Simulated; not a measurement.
# Si2Tb, PBE: a self-consistent calculation at fixed positions

Program: an electronic-structure code (development build), plane waves with its own PAW datasets. The cell is a known structure type with other elements put in, at an estimated volume. It was generated, and needn't be a real material.

## Input

Lengths are in Å, energies in eV and positions fractional. Keys for the starting density, mixing and convergence are left out.

```yaml
crystal:
  lattice:
    - [3.690646, 0.0, 0.0]
    - [-1.845323, 3.196194, 0.0]
    - [0.0, 0.0, 4.354029]
  atoms:
    - { symbol: Si, position: [0.3333, 0.6667, 0.5] }
    - { symbol: Si, position: [0.6666, 0.3333, 0.5] }
    - { symbol: Tb, position: [0.0, 0.0, 0.0] }
kpoints:
  mp_grid: { grid: [6, 6, 4], shift: [0.0, 0.0, 0.5] }
magnetization:
  spin_polarized: false
scf:
  occupations: { method: fermi_dirac }
  lower_state_search: "off"
hamiltonian:
  pseudopotentials: { kind: paw }
  xc: pbe
basis:
  ecutwfc: 420
```

## Result

- Free energy: -11211.4602 eV per cell, -3737.1534 eV per atom (its zero depends on the PAW datasets)
- Energy extrapolated to zero smearing: -11211.1029 eV per cell
- Valence electrons: 27
- k-points at the start of the run: 26
- Spin: not polarised

Electrons near each atom are the smooth valence density's integral over a sphere (radii in Å: Si 1.40, Tb 1.40). The spheres may overlap, only waves up to 11 Å⁻¹ are summed, and the values aren't ionic charges.

| Atom | Electrons |
|---|---|
| Si 1 | 4.15 |
| Si 2 | 4.15 |
| Tb 3 | 17.01 |

Long-wave Fourier components of the smooth valence density, as its integral over the cell times exp(-iG·r), in electrons:

| h k l | d, Å | Re | Im |
|---|---|---|---|
| 0 0 1 | 4.354 | 10.2 | 0.00 |
| 0 1 0 | 3.196 | 10.9 | 0.00 |
| 1 0 0 | 3.196 | 10.9 | 0.00 |
| 1 -1 0 | 3.196 | 10.9 | 0.00 |
| 0 1 1 | 2.576 | 10.9 | 0.00 |
| 0 1 -1 | 2.576 | 10.9 | 0.00 |
| 1 0 1 | 2.576 | 10.9 | 0.00 |
| 1 0 -1 | 2.576 | 10.9 | 0.00 |
| 1 -1 1 | 2.576 | 10.9 | 0.00 |
| 1 -1 -1 | 2.576 | 10.9 | 0.00 |
| 0 0 2 | 2.177 | 8.96 | 0.00 |
| 1 1 0 | 1.845 | 6.64 | 0.00 |
| 1 -2 0 | 1.845 | 6.64 | 0.00 |
| 2 -1 0 | 1.845 | 6.64 | 0.00 |

This state isn't known to be the ground state.
